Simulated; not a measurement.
# Lu2Co2O6, PBE: a self-consistent calculation at fixed positions

Program: an electronic-structure code (development build), plane waves with its own PAW datasets. The cell is a known structure type with other elements put in, then strained and with its atoms displaced. It was generated, and needn't be a real material.

## Input

Lengths are in Å, energies in eV and positions fractional. Keys for the starting density, mixing and convergence are left out.

```yaml
crystal:
  lattice:
    - [2.622179, 4.662196, -0.037826]
    - [-2.674771, 4.69256, -0.025372]
    - [0.006398, -3.150865, 4.889948]
  atoms:
    - { symbol: Lu, position: [0.223347, 0.209345, 0.627135] }
    - { symbol: Lu, position: [0.72354, 0.707409, 0.129311] }
    - { symbol: Co, position: [0.977697, 0.006687, 0.993142] }
    - { symbol: Co, position: [0.505162, 0.505375, 0.503957] }
    - { symbol: O, position: [0.097455, 0.396032, 0.290438] }
    - { symbol: O, position: [0.809668, 0.120142, 0.320023] }
    - { symbol: O, position: [0.426274, 0.787327, 0.322635] }
    - { symbol: O, position: [0.283112, 0.912756, 0.813528] }
    - { symbol: O, position: [0.894236, 0.632847, 0.813666] }
    - { symbol: O, position: [0.624662, 0.295289, 0.8178] }
kpoints:
  mp_grid: { grid: [4, 4, 4], shift: [0.0, 0.5, 0.5] }
magnetization:
  spin_polarized: false
scf:
  occupations: { method: fermi_dirac }
  lower_state_search: "off"
hamiltonian:
  pseudopotentials: { kind: paw }
  xc: pbe
basis:
  ecutwfc: 420
```

## Result

- Free energy: -43126.5649 eV per cell, -4312.6565 eV per atom (its zero depends on the PAW datasets)
- Energy extrapolated to zero smearing: -43126.5053 eV per cell
- Valence electrons: 120
- k-points at the start of the run: 32
- Spin: not polarised

Electrons near each atom are the smooth valence density's integral over a sphere (radii in Å: Lu 1.40, Co 1.39, O 0.95). The spheres may overlap, only waves up to 11 Å⁻¹ are summed, and the values aren't ionic charges.

| Atom | Electrons |
|---|---|
| Lu 1 | 23.29 |
| Lu 2 | 23.42 |
| Co 3 | 16.71 |
| Co 4 | 16.44 |
| O 5 | 5.69 |
| O 6 | 5.66 |
| O 7 | 5.65 |
| O 8 | 5.63 |
| O 9 | 5.66 |
| O 10 | 5.70 |

Long-wave Fourier components of the smooth valence density, as its integral over the cell times exp(-iG·r), in electrons:

| h k l | d, Å | Re | Im |
|---|---|---|---|
| 0 0 1 | 4.869 | 0.17 | 0.68 |
| 1 1 -1 | 4.472 | 1.14 | 1.28 |
| 0 1 0 | 4.412 | 0.11 | -0.26 |
| 1 0 0 | 4.363 | 0.73 | 3.83 |
| 0 1 -1 | 3.916 | -4.72 | 19.1 |
| 1 1 0 | 3.914 | -6.14 | -20.4 |
| 1 0 -1 | 3.903 | -2.69 | 26.0 |
| 1 1 -2 | 2.897 | 36.9 | -30.2 |
| 0 1 1 | 2.864 | 37.8 | 27.7 |
| 1 0 1 | 2.842 | 41.8 | 26.9 |
| 1 2 -1 | 2.700 | 43.1 | -2.78 |
| 2 1 -1 | 2.674 | 42.3 | -3.47 |
| 1 -1 0 | 2.648 | 44.4 | -0.69 |
| 1 0 -2 | 2.476 | 0.12 | 0.46 |

This state isn't known to be the ground state.
